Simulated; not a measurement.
# Cr2O4, r2SCAN: a self-consistent calculation at fixed positions

Program: an electronic-structure code (development build), plane waves with its own PAW datasets. The cell is a known structure type with other elements put in, at an estimated volume. It was generated, and needn't be a real material.

## Input

Lengths are in Å, energies in eV and positions fractional. Keys for the starting density, mixing and convergence are left out.

```yaml
crystal:
  lattice:
    - [4.49404087, 0.0, 0.0]
    - [0.0, 4.49404087, 0.0]
    - [0.0, 0.0, 2.9541653]
  atoms:
    - { symbol: Cr, position: [0.0, 0.0, 0.0], spin: 3.0 }
    - { symbol: Cr, position: [0.5, 0.5, 0.5], spin: -3.0 }
    - { symbol: O, position: [0.304, 0.304, 0.0] }
    - { symbol: O, position: [0.696, 0.696, 0.0] }
    - { symbol: O, position: [0.804, 0.196, 0.5] }
    - { symbol: O, position: [0.196, 0.804, 0.5] }
kpoints:
  mp_grid: { grid: [4, 4, 6], shift: [0.0, 0.0, 0.0] }
magnetization:
  spin_polarized: true
scf:
  occupations: { method: gaussian, width: 0.0394 }
hamiltonian:
  pseudopotentials: { kind: paw }
  xc: r2scan
basis:
  ecutwfc: 500
```

## Result

- Free energy: -9042.3373 eV per cell, -1507.0562 eV per atom (its zero depends on the PAW datasets)
- Energy extrapolated to zero smearing: -9042.3364 eV per cell
- Valence electrons: 52
- k-points at the start of the run: 28
- Spin: collinear
- Total spin moment of the cell: about -4.0 μB

Electrons near each atom are the smooth valence density's integral over a sphere (radii in Å: Cr 1.40, O 0.95). The spheres may overlap, only waves up to 11 Å⁻¹ are summed, and the values aren't ionic charges. The spin moments are the program's own, from other spheres that don't overlap.

| Atom | Electrons | Spin moment, μB |
|---|---|---|
| Cr 1 | 14.36 | -1.91 |
| Cr 2 | 14.36 | -1.91 |
| O 3 | 5.73 | 0.14 |
| O 4 | 5.73 | 0.14 |
| O 5 | 5.73 | 0.14 |
| O 6 | 5.73 | 0.14 |

Long-wave Fourier components of the smooth valence density, as its integral over the cell times exp(-iG·r), in electrons:

| h k l | d, Å | Re | Im |
|---|---|---|---|
| 1 1 0 | 3.178 | 21.0 | 0.00 |
| 1 -1 0 | 3.178 | 21.0 | 0.00 |
| 0 1 1 | 2.469 | 10.8 | 0.00 |
| 0 1 -1 | 2.469 | 10.8 | 0.00 |
| 1 0 1 | 2.469 | 10.8 | 0.00 |
| 1 0 -1 | 2.469 | 10.8 | 0.00 |
| 0 2 0 | 2.247 | 3.93 | 0.00 |
| 2 0 0 | 2.247 | 3.93 | 0.00 |
| 1 1 1 | 2.164 | -11.9 | 0.00 |
| 1 1 -1 | 2.164 | -11.9 | 0.00 |
| 1 -1 1 | 2.164 | 11.9 | 0.00 |
| 1 -1 -1 | 2.164 | 11.9 | 0.00 |
| 1 2 0 | 2.010 | 7.26 | 0.00 |
| 1 -2 0 | 2.010 | -7.26 | 0.00 |

This state isn't known to be the ground state.
